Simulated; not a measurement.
# BiRbS2, PBEsol: a self-consistent calculation at fixed positions

Program: an electronic-structure code (development build), plane waves with its own PAW datasets. The cell is a known structure type with other elements put in, at an estimated volume. It was generated, and needn't be a real material.

## Input

Lengths are in Å, energies in eV and positions fractional. Keys for the starting density, mixing and convergence are left out.

```yaml
crystal:
  lattice:
    - [4.236978, 0.0, 0.0]
    - [-2.118489, 3.669335, 0.0]
    - [-2.118489, 1.223108, 7.626943]
  atoms:
    - { symbol: Bi, position: [0.5, 0.5, 0.5] }
    - { symbol: Rb, position: [0.0, 0.0, 0.0] }
    - { symbol: S, position: [0.23852, 0.76148, 0.71556] }
    - { symbol: S, position: [0.76148, 0.23852, 0.28444] }
kpoints:
  mp_grid: { grid: [5, 5, 3], shift: [0.5, 0.5, 0.5] }
magnetization:
  spin_polarized: false
scf:
  occupations: { method: fermi_dirac }
  lower_state_search: "off"
hamiltonian:
  pseudopotentials: { kind: paw }
  xc: pbesol
basis:
  ecutwfc: 420
```

## Result

- Free energy: -17231.8642 eV per cell, -4307.9660 eV per atom (its zero depends on the PAW datasets)
- Energy extrapolated to zero smearing: -17231.8641 eV per cell
- Valence electrons: 36
- k-points at the start of the run: 24
- Spin: not polarised

Electrons near each atom are the smooth valence density's integral over a sphere (radii in Å: Bi 1.40, Rb 1.40, S 1.32). The spheres may overlap, only waves up to 11 Å⁻¹ are summed, and the values aren't ionic charges.

| Atom | Electrons |
|---|---|
| Bi 1 | 12.53 |
| Rb 2 | 7.48 |
| S 3 | 5.18 |
| S 4 | 5.18 |

Long-wave Fourier components of the smooth valence density, as its integral over the cell times exp(-iG·r), in electrons:

| h k l | d, Å | Re | Im |
|---|---|---|---|
| 0 0 1 | 7.627 | -7.82 | 0.00 |
| 0 0 2 | 3.813 | 8.29 | 0.00 |
| 0 1 0 | 3.623 | -3.62 | 0.00 |
| 1 0 0 | 3.623 | -3.62 | 0.00 |
| 1 -1 -1 | 3.623 | -3.62 | 0.00 |
| 0 1 1 | 3.494 | 7.40 | 0.00 |
| 1 0 -1 | 3.494 | 7.40 | 0.00 |
| 1 -1 0 | 3.494 | 7.40 | 0.00 |
| 0 1 -1 | 3.088 | 17.7 | 0.00 |
| 1 0 1 | 3.088 | 17.7 | 0.00 |
| 1 -1 -2 | 3.088 | 17.7 | 0.00 |
| 0 1 2 | 2.863 | -1.85 | 0.00 |
| 1 0 -2 | 2.863 | -1.85 | 0.00 |
| 1 -1 1 | 2.863 | -1.85 | 0.00 |

This state isn't known to be the ground state.
